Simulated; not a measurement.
# Sb2FeDy6, PBE: a self-consistent calculation at fixed positions

Program: an electronic-structure code (development build), plane waves with its own PAW datasets. The cell is strained, with displaced atoms. It was generated, and needn't be a real material.

## Input

Lengths are in Å, energies in eV and positions fractional. Keys for the starting density, mixing and convergence are left out.

```yaml
crystal:
  lattice:
    - [4.17076, 7.296455, 0.03111]
    - [-4.162859, 7.291893, -0.033767]
    - [0.033092, -0.000782, 4.223154]
  atoms:
    - { symbol: Sb, position: [0.30823, 0.325629, 0.971077] }
    - { symbol: Sb, position: [0.676961, 0.655153, 0.976014] }
    - { symbol: Fe, position: [0.989919, 0.001505, 0.528879] }
    - { symbol: Dy, position: [0.591823, 0.38787, 0.48717] }
    - { symbol: Dy, position: [0.389141, 0.003667, 0.505474] }
    - { symbol: Dy, position: [0.020996, 0.583261, 0.543055] }
    - { symbol: Dy, position: [0.222845, 0.744811, 0.986974] }
    - { symbol: Dy, position: [0.765201, 0.003747, 0.006649] }
    - { symbol: Dy, position: [0.012549, 0.227584, 0.018537] }
kpoints:
  mp_grid: { grid: [3, 3, 4], shift: [0.0, 0.0, 0.5] }
magnetization:
  spin_polarized: false
scf:
  occupations: { method: fermi_dirac }
  lower_state_search: "off"
hamiltonian:
  pseudopotentials: { kind: paw }
  xc: pbe
basis:
  ecutwfc: 420
```

## Result

- Free energy: -81064.8518 eV per cell, -9007.2058 eV per atom (its zero depends on the PAW datasets)
- Energy extrapolated to zero smearing: -81062.5689 eV per cell
- Valence electrons: 166
- k-points at the start of the run: 18
- Spin: not polarised

Electrons near each atom are the smooth valence density's integral over a sphere (radii in Å: Sb 1.40, Fe 1.40, Dy 1.40). The spheres may overlap, only waves up to 11 Å⁻¹ are summed, and the values aren't ionic charges.

| Atom | Electrons |
|---|---|
| Sb 1 | 13.31 |
| Sb 2 | 13.16 |
| Fe 3 | 15.52 |
| Dy 4 | 17.84 |
| Dy 5 | 17.86 |
| Dy 6 | 17.92 |
| Dy 7 | 17.95 |
| Dy 8 | 17.95 |
| Dy 9 | 17.96 |

Long-wave Fourier components of the smooth valence density, as its integral over the cell times exp(-iG·r), in electrons:

| h k l | d, Å | Re | Im |
|---|---|---|---|
| 1 1 0 | 7.294 | 9.88 | 4.74 |
| 1 0 0 | 7.239 | 16.1 | -4.92 |
| 0 1 0 | 7.232 | 10.0 | -4.33 |
| 0 0 1 | 4.223 | 9.47 | 8.47 |
| 2 1 0 | 4.202 | 3.89 | 11.2 |
| 1 2 0 | 4.198 | 2.45 | -3.48 |
| 1 -1 0 | 4.166 | 3.65 | -1.82 |
| 1 0 1 | 3.669 | 9.92 | 5.00 |
| 0 1 -1 | 3.669 | 6.55 | 4.32 |
| 1 1 -1 | 3.655 | 3.57 | 2.93 |
| 1 1 1 | 3.654 | -3.15 | -3.73 |
| 2 2 0 | 3.647 | 11.9 | 11.0 |
| 1 0 -1 | 3.627 | 3.31 | -2.68 |
| 0 1 1 | 3.625 | -3.59 | -0.20 |

This state isn't known to be the ground state.
